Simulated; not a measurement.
# Re2Cl8Ag2Be2Se2, r2SCAN: a self-consistent calculation at fixed positions

Program: an electronic-structure code (development build), plane waves with its own PAW datasets. The cell is a stack of two films. It was generated, and needn't be a real material.

## Input

Lengths are in Å, energies in eV and positions fractional. Keys for the starting density, mixing and convergence are left out.

```yaml
crystal:
  lattice:
    - [8.931423, -0.015345, 0.162106]
    - [0.701201, 4.880249, 0.06512]
    - [0.159187, 0.09084, 8.659912]
  atoms:
    - { symbol: Re, position: [0.643865, 0.732775, 0.637065] }
    - { symbol: Re, position: [0.172493, 0.46524, 0.281361] }
    - { symbol: Cl, position: [0.608683, 0.49951, 0.406285] }
    - { symbol: Cl, position: [0.74585, 0.890144, 0.147793] }
    - { symbol: Cl, position: [0.201184, 0.677047, 0.512187] }
    - { symbol: Cl, position: [0.13828, 0.746993, 0.044067] }
    - { symbol: Cl, position: [0.827772, 0.895892, 0.580497] }
    - { symbol: Cl, position: [0.425853, 0.043765, 0.696246] }
    - { symbol: Cl, position: [0.96754, 0.312168, 0.324421] }
    - { symbol: Cl, position: [0.368259, 0.089237, 0.221933] }
    - { symbol: Ag, position: [0.679954, 0.048886, 0.809045] }
    - { symbol: Ag, position: [0.166785, 0.566348, 0.80215] }
    - { symbol: Be, position: [0.428465, 0.813673, 0.931455] }
    - { symbol: Be, position: [0.41804, 0.30191, 0.923802] }
    - { symbol: Se, position: [0.023209, 0.026161, 0.794799] }
    - { symbol: Se, position: [0.817038, 0.563398, 0.805909] }
kpoints:
  mp_grid: { grid: [2, 4, 2], shift: [0.5, 0.0, 0.0] }
magnetization:
  spin_polarized: false
scf:
  occupations: { method: fermi_dirac }
  lower_state_search: "off"
hamiltonian:
  pseudopotentials: { kind: paw }
  xc: r2scan
basis:
  ecutwfc: 500
```

## Result

- Free energy: -56772.2387 eV per cell, -3548.2649 eV per atom (its zero depends on the PAW datasets)
- Energy extrapolated to zero smearing: -56772.0392 eV per cell
- Valence electrons: 160
- k-points at the start of the run: 8
- Spin: not polarised

Electrons near each atom are the smooth valence density's integral over a sphere (radii in Å: Re 1.40, Cl 1.28, Ag 1.40, Be 1.31, Se 1.40). The spheres may overlap, only waves up to 11 Å⁻¹ are summed, and the values aren't ionic charges.

| Atom | Electrons |
|---|---|
| Re 1 | 14.48 |
| Re 2 | 13.64 |
| Cl 3 | 6.17 |
| Cl 4 | 6.10 |
| Cl 5 | 6.26 |
| Cl 6 | 6.30 |
| Cl 7 | 6.77 |
| Cl 8 | 6.34 |
| Cl 9 | 6.36 |
| Cl 10 | 6.15 |
| Ag 11 | 18.44 |
| Ag 12 | 18.17 |
| Be 13 | 1.33 |
| Be 14 | 1.39 |
| Se 15 | 14.97 |
| Se 16 | 15.29 |

Long-wave Fourier components of the smooth valence density, as its integral over the cell times exp(-iG·r), in electrons:

| h k l | d, Å | Re | Im |
|---|---|---|---|
| 1 0 0 | 8.839 | 17.7 | 8.52 |
| 0 0 1 | 8.654 | 1.88 | 47.7 |
| 1 0 1 | 6.289 | -16.2 | 0.83 |
| 1 0 -1 | 6.084 | 35.1 | -8.40 |
| 0 1 0 | 4.881 | -2.71 | 21.3 |
| 1 1 0 | 4.551 | -19.7 | 23.9 |
| 2 0 0 | 4.420 | -26.2 | -35.6 |
| 0 0 2 | 4.327 | -54.1 | 21.3 |
| 0 1 1 | 4.290 | -9.71 | 10.8 |
| 0 1 -1 | 4.213 | 26.0 | -17.3 |
| 1 1 1 | 4.090 | -5.62 | 12.8 |
| 1 -1 0 | 4.040 | -7.76 | 19.4 |
| 2 0 1 | 3.990 | 10.2 | -5.79 |
| 1 1 -1 | 3.968 | 9.39 | 10.8 |

This state isn't known to be the ground state.
